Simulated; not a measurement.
# B2Yb, r2SCAN: a self-consistent calculation at fixed positions

Program: an electronic-structure code (development build), plane waves with its own PAW datasets. The cell is a known structure type with other elements put in, at an estimated volume. It was generated, and needn't be a real material.

## Input

Lengths are in Å, energies in eV and positions fractional. Keys for the starting density, mixing and convergence are left out.

```yaml
crystal:
  lattice:
    - [1.61404305, 2.79560084, 0.0]
    - [-1.61404305, 2.79560084, 0.0]
    - [0.0, 0.0, 3.71369211]
  atoms:
    - { symbol: B, position: [0.3333, 0.3334, 0.5] }
    - { symbol: B, position: [0.6666, 0.6667, 0.5] }
    - { symbol: Yb, position: [0.0, 0.0, 0.0] }
kpoints:
  mp_grid: { grid: [6, 6, 5], shift: [0.0, 0.0, 0.0] }
magnetization:
  spin_polarized: false
scf:
  occupations: { method: methfessel_paxton, width: 0.0107 }
  lower_state_search: standard
hamiltonian:
  pseudopotentials: { kind: paw }
  xc: r2scan
basis:
  ecutwfc: 500
```

## Result

- Free energy: -14120.3516 eV per cell, -4706.7839 eV per atom (its zero depends on the PAW datasets)
- Energy extrapolated to zero smearing: -14120.3515 eV per cell
- Valence electrons: 30
- k-points at the start of the run: 39
- Spin: not polarised

Electrons near each atom are the smooth valence density's integral over a sphere (radii in Å: B 1.15, Yb 1.40). The spheres may overlap, only waves up to 11 Å⁻¹ are summed, and the values aren't ionic charges.

| Atom | Electrons |
|---|---|
| B 1 | 3.07 |
| B 2 | 3.07 |
| Yb 3 | 22.35 |

Long-wave Fourier components of the smooth valence density, as its integral over the cell times exp(-iG·r), in electrons:

| h k l | d, Å | Re | Im |
|---|---|---|---|
| 0 0 1 | 3.714 | 14.7 | 0.00 |
| 0 1 0 | 2.796 | 14.4 | 0.00 |
| 1 0 0 | 2.796 | 14.4 | 0.00 |
| 1 1 0 | 2.796 | 14.4 | 0.00 |
| 0 1 1 | 2.233 | 14.0 | 0.00 |
| 0 1 -1 | 2.233 | 14.0 | 0.00 |
| 1 0 1 | 2.233 | 14.0 | 0.00 |
| 1 0 -1 | 2.233 | 14.0 | 0.00 |
| 1 1 1 | 2.233 | 14.0 | 0.00 |
| 1 1 -1 | 2.233 | 14.0 | 0.00 |
| 0 0 2 | 1.857 | 11.4 | 0.00 |
| 1 -1 0 | 1.614 | 9.11 | 0.00 |
| 1 2 0 | 1.614 | 9.11 | 0.00 |
| 2 1 0 | 1.614 | 9.11 | 0.00 |

This state isn't known to be the ground state.
